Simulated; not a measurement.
# Si2ThOs2, PBE: a self-consistent calculation at fixed positions

Program: an electronic-structure code (development build), plane waves with its own PAW datasets. The cell matches entry 1538228 of the Crystallography Open Database, at 0.973 times its volume per atom.

## Input

Lengths are in Å, energies in eV and positions fractional. Keys for the starting density, mixing and convergence are left out.

```yaml
crystal:
  lattice:
    - [0.0, 4.151025, 0.0]
    - [4.151025, 0.0, 0.0]
    - [2.075513, 2.075513, -4.859723]
  atoms:
    - { symbol: Si, position: [0.375, 0.375, 0.25] }
    - { symbol: Si, position: [0.625, 0.625, 0.75] }
    - { symbol: Th, position: [0.0, 0.0, 0.0] }
    - { symbol: Os, position: [0.75, 0.25, 0.5] }
    - { symbol: Os, position: [0.25, 0.75, 0.5] }
kpoints:
  mp_grid: { grid: [5, 5, 4], shift: [0.0, 0.0, 0.5] }
magnetization:
  spin_polarized: false
scf:
  occupations: { method: fermi_dirac }
  lower_state_search: "off"
hamiltonian:
  pseudopotentials: { kind: paw }
  xc: pbe
basis:
  ecutwfc: 420
```

## Result

- Free energy: -37278.1057 eV per cell, -7455.6211 eV per atom (its zero depends on the PAW datasets)
- Energy extrapolated to zero smearing: -37278.0661 eV per cell
- Valence electrons: 52
- k-points at the start of the run: 30
- Spin: not polarised

Electrons near each atom are the smooth valence density's integral over a sphere (radii in Å: Si 1.40, Th 1.40, Os 1.40). The spheres may overlap, only waves up to 11 Å⁻¹ are summed, and the values aren't ionic charges.

| Atom | Electrons |
|---|---|
| Si 1 | 4.18 |
| Si 2 | 4.18 |
| Th 3 | 8.60 |
| Os 4 | 15.20 |
| Os 5 | 15.20 |

Long-wave Fourier components of the smooth valence density, as its integral over the cell times exp(-iG·r), in electrons:

| h k l | d, Å | Re | Im |
|---|---|---|---|
| 0 0 1 | 4.860 | -18.1 | 0.00 |
| 0 1 0 | 3.817 | 3.15 | 0.00 |
| 1 0 0 | 3.817 | 3.15 | 0.00 |
| 0 1 1 | 3.817 | 3.15 | 0.00 |
| 1 0 1 | 3.817 | 3.15 | 0.00 |
| 1 1 1 | 2.935 | -12.2 | 0.00 |
| 1 -1 0 | 2.935 | -12.2 | 0.00 |
| 0 1 2 | 2.554 | 3.46 | 0.00 |
| 0 1 -1 | 2.554 | 3.46 | 0.00 |
| 1 0 2 | 2.554 | 3.46 | 0.00 |
| 1 0 -1 | 2.554 | 3.46 | 0.00 |
| 1 1 0 | 2.513 | 17.1 | 0.00 |
| 1 1 2 | 2.513 | 17.1 | 0.00 |
| 1 -1 1 | 2.513 | 17.1 | 0.00 |

This state isn't known to be the ground state.
